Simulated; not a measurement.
# Cl4Ag2Cd2, r2SCAN: a self-consistent calculation at fixed positions

Program: an electronic-structure code (development build), plane waves with its own PAW datasets. The cell is a known structure type with other elements put in, at an estimated volume. It was generated, and needn't be a real material.

## Input

Lengths are in Å, energies in eV and positions fractional. Keys for the starting density, mixing and convergence are left out.

```yaml
crystal:
  lattice:
    - [4.184984, 0.0, 0.0]
    - [0.0, 4.184984, 0.0]
    - [0.0, 0.0, 10.281936]
  atoms:
    - { symbol: Cl, position: [0.75, 0.25, 0.0] }
    - { symbol: Cl, position: [0.25, 0.75, 0.0] }
    - { symbol: Ag, position: [0.75, 0.25, 0.5] }
    - { symbol: Ag, position: [0.25, 0.75, 0.5] }
    - { symbol: Cl, position: [0.25, 0.25, 0.67363] }
    - { symbol: Cl, position: [0.75, 0.75, 0.32637] }
    - { symbol: Cd, position: [0.25, 0.25, 0.23788] }
    - { symbol: Cd, position: [0.75, 0.75, 0.76212] }
kpoints:
  mp_grid: { grid: [4, 4, 2], shift: [0.0, 0.0, 0.0] }
magnetization:
  spin_polarized: false
scf:
  occupations: { method: fermi_dirac }
  lower_state_search: "off"
hamiltonian:
  pseudopotentials: { kind: paw }
  xc: r2scan
basis:
  ecutwfc: 500
```

## Result

- Free energy: -36080.1592 eV per cell, -4510.0199 eV per atom (its zero depends on the PAW datasets)
- Energy extrapolated to zero smearing: -36080.0812 eV per cell
- Valence electrons: 106
- k-points at the start of the run: 12
- Spin: not polarised

Electrons near each atom are the smooth valence density's integral over a sphere (radii in Å: Cl 1.28, Ag 1.40, Cd 1.40). The spheres may overlap, only waves up to 11 Å⁻¹ are summed, and the values aren't ionic charges.

| Atom | Electrons |
|---|---|
| Cl 1 | 6.09 |
| Cl 2 | 6.09 |
| Ag 3 | 17.94 |
| Ag 4 | 17.94 |
| Cl 5 | 6.20 |
| Cl 6 | 6.20 |
| Cd 7 | 18.45 |
| Cd 8 | 18.45 |

Long-wave Fourier components of the smooth valence density, as its integral over the cell times exp(-iG·r), in electrons:

| h k l | d, Å | Re | Im |
|---|---|---|---|
| 0 0 1 | 10.282 | -26.3 | 0.00 |
| 0 0 2 | 5.141 | 3.77 | 0.00 |
| 0 1 1 | 3.876 | -22.6 | 0.00 |
| 0 1 -1 | 3.876 | 22.6 | 0.00 |
| 1 0 1 | 3.876 | -22.6 | 0.00 |
| 1 0 -1 | 3.876 | 22.6 | 0.00 |
| 0 0 3 | 3.427 | -17.4 | 0.00 |
| 0 1 2 | 3.246 | -10.4 | 0.00 |
| 0 1 -2 | 3.246 | 10.4 | 0.00 |
| 1 0 2 | 3.246 | -10.4 | 0.00 |
| 1 0 -2 | 3.246 | 10.4 | 0.00 |
| 1 1 0 | 2.959 | -1.67 | 0.00 |
| 1 -1 0 | 2.959 | 1.67 | 0.00 |
| 1 1 1 | 2.844 | -16.8 | 0.00 |

This state isn't known to be the ground state.
